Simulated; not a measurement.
# Ge8Li3Cd4, PBE: a self-consistent calculation at fixed positions

Program: an electronic-structure code (development build), plane waves with its own PAW datasets. The cell is a crystal's, with a point defect. It was generated, and needn't be a real material.

## Input

Lengths are in Å, energies in eV and positions fractional. Keys for the starting density, mixing and convergence are left out.

```yaml
crystal:
  lattice:
    - [8.119141, 0.072883, -0.060916]
    - [0.035493, 3.954224, -0.01318]
    - [-0.081297, -0.036118, 11.251821]
  atoms:
    - { symbol: Ge, position: [0.652624, 0.276044, 0.67315] }
    - { symbol: Ge, position: [0.8409, 0.735211, 0.178666] }
    - { symbol: Ge, position: [0.161765, 0.234313, 0.81973] }
    - { symbol: Ge, position: [0.343108, 0.776885, 0.32589] }
    - { symbol: Li, position: [0.986433, 0.228806, 0.614396] }
    - { symbol: Li, position: [0.495724, 0.251471, 0.883186] }
    - { symbol: Li, position: [0.010143, 0.746243, 0.387906] }
    - { symbol: Ge, position: [0.231029, 0.253387, 0.432234] }
    - { symbol: Ge, position: [0.272438, 0.75306, 0.937773] }
    - { symbol: Ge, position: [0.725294, 0.241513, 0.059392] }
    - { symbol: Ge, position: [0.774875, 0.767414, 0.568916] }
    - { symbol: Cd, position: [0.139374, 0.254644, 0.129201] }
    - { symbol: Cd, position: [0.361445, 0.751053, 0.634726] }
    - { symbol: Cd, position: [0.637053, 0.241016, 0.361219] }
    - { symbol: Cd, position: [0.869325, 0.759257, 0.868656] }
kpoints:
  mp_grid: { grid: [3, 5, 2], shift: [0.5, 0.5, 0.5] }
magnetization:
  spin_polarized: false
scf:
  occupations: { method: fermi_dirac }
  lower_state_search: "off"
hamiltonian:
  pseudopotentials: { kind: paw }
  xc: pbe
basis:
  ecutwfc: 420
```

## Result

- Free energy: -67989.7763 eV per cell, -4532.6518 eV per atom (its zero depends on the PAW datasets)
- Energy extrapolated to zero smearing: -67989.6815 eV per cell
- Valence electrons: 201
- k-points at the start of the run: 15
- Spin: not polarised

Electrons near each atom are the smooth valence density's integral over a sphere (radii in Å: Ge 1.40, Li 1.40, Cd 1.40). The spheres may overlap, only waves up to 11 Å⁻¹ are summed, and the values aren't ionic charges.

| Atom | Electrons |
|---|---|
| Ge 1 | 12.82 |
| Ge 2 | 12.75 |
| Ge 3 | 12.82 |
| Ge 4 | 12.79 |
| Li 5 | 2.68 |
| Li 6 | 2.64 |
| Li 7 | 2.65 |
| Ge 8 | 12.88 |
| Ge 9 | 12.81 |
| Ge 10 | 12.75 |
| Ge 11 | 12.86 |
| Cd 12 | 18.55 |
| Cd 13 | 18.57 |
| Cd 14 | 18.55 |
| Cd 15 | 18.55 |

Long-wave Fourier components of the smooth valence density, as its integral over the cell times exp(-iG·r), in electrons:

| h k l | d, Å | Re | Im |
|---|---|---|---|
| 0 0 1 | 11.251 | -1.39 | 2.11 |
| 1 0 0 | 8.117 | 2.12 | -1.20 |
| 1 0 -1 | 6.629 | 31.2 | 0.77 |
| 1 0 1 | 6.538 | 32.2 | -0.96 |
| 0 0 2 | 5.625 | -2.32 | 2.20 |
| 1 0 -2 | 4.656 | -13.8 | 1.44 |
| 1 0 2 | 4.592 | 16.5 | -2.24 |
| 2 0 0 | 4.059 | -63.2 | 0.82 |
| 0 1 0 | 3.954 | 3.54 | -2.12 |
| 2 0 -1 | 3.836 | 13.3 | -3.30 |
| 2 0 1 | 3.800 | -16.4 | 1.45 |
| 0 0 3 | 3.750 | 6.47 | 2.28 |
| 0 1 -1 | 3.737 | 19.3 | -1.56 |
| 0 1 1 | 3.723 | -20.5 | -2.06 |

This state isn't known to be the ground state.
